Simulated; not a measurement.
# ZrPd3, PBE: a self-consistent calculation at fixed positions

Program: an electronic-structure code (development build), plane waves with its own PAW datasets. The cell is a known structure type with other elements put in, then strained and with its atoms displaced. It was generated, and needn't be a real material.

## Input

Lengths are in Å, energies in eV and positions fractional. Keys for the starting density, mixing and convergence are left out.

```yaml
crystal:
  lattice:
    - [-0.033487, 3.892051, 0.058797]
    - [4.010162, -0.033487, -0.048611]
    - [2.03833, 1.868814, -4.120731]
  atoms:
    - { symbol: Zr, position: [0.991023, 0.995375, 0.019874] }
    - { symbol: Pd, position: [0.714191, 0.261202, 0.497963] }
    - { symbol: Pd, position: [0.256781, 0.731669, 0.511485] }
    - { symbol: Pd, position: [0.527707, 0.510857, 0.99054] }
kpoints:
  mp_grid: { grid: [5, 5, 5], shift: [0.5, 0.0, 0.5] }
magnetization:
  spin_polarized: false
scf:
  occupations: { method: fermi_dirac }
  lower_state_search: "off"
hamiltonian:
  pseudopotentials: { kind: paw }
  xc: pbe
basis:
  ecutwfc: 420
```

## Result

- Free energy: -25105.1931 eV per cell, -6276.2983 eV per atom (its zero depends on the PAW datasets)
- Energy extrapolated to zero smearing: -25105.1613 eV per cell
- Valence electrons: 66
- k-points at the start of the run: 63
- Spin: not polarised

Electrons near each atom are the smooth valence density's integral over a sphere (radii in Å: Zr 1.40, Pd 1.40). The spheres may overlap, only waves up to 11 Å⁻¹ are summed, and the values aren't ionic charges.

| Atom | Electrons |
|---|---|
| Zr 1 | 10.09 |
| Pd 2 | 17.47 |
| Pd 3 | 17.46 |
| Pd 4 | 17.47 |

Long-wave Fourier components of the smooth valence density, as the integral over the cell of the density times exp(-iG·r), in electrons:

| h k l | d, Å | Re | Im |
|---|---|---|---|
| 0 0 1 | 4.124 | -6.35 | 0.68 |
| 0 1 1 | 3.640 | -4.81 | -0.57 |
| 0 1 0 | 3.572 | -8.51 | 1.04 |
| 1 0 0 | 3.559 | -9.38 | 2.36 |
| 1 0 1 | 3.479 | -1.46 | 1.31 |
| 1 -1 0 | 2.815 | -5.01 | -2.50 |
| 1 1 1 | 2.769 | -5.55 | -4.01 |
| 1 -1 -1 | 2.367 | 31.4 | 0.91 |
| 1 1 0 | 2.304 | 30.4 | 0.22 |
| 1 1 2 | 2.294 | 30.5 | -0.81 |
| 0 1 2 | 2.293 | -5.11 | -1.33 |
| 1 -1 1 | 2.285 | 29.9 | -0.14 |
| 1 0 -1 | 2.277 | -3.09 | 2.97 |
| 0 1 -1 | 2.242 | -2.45 | 1.82 |

This state isn't known to be the ground state.
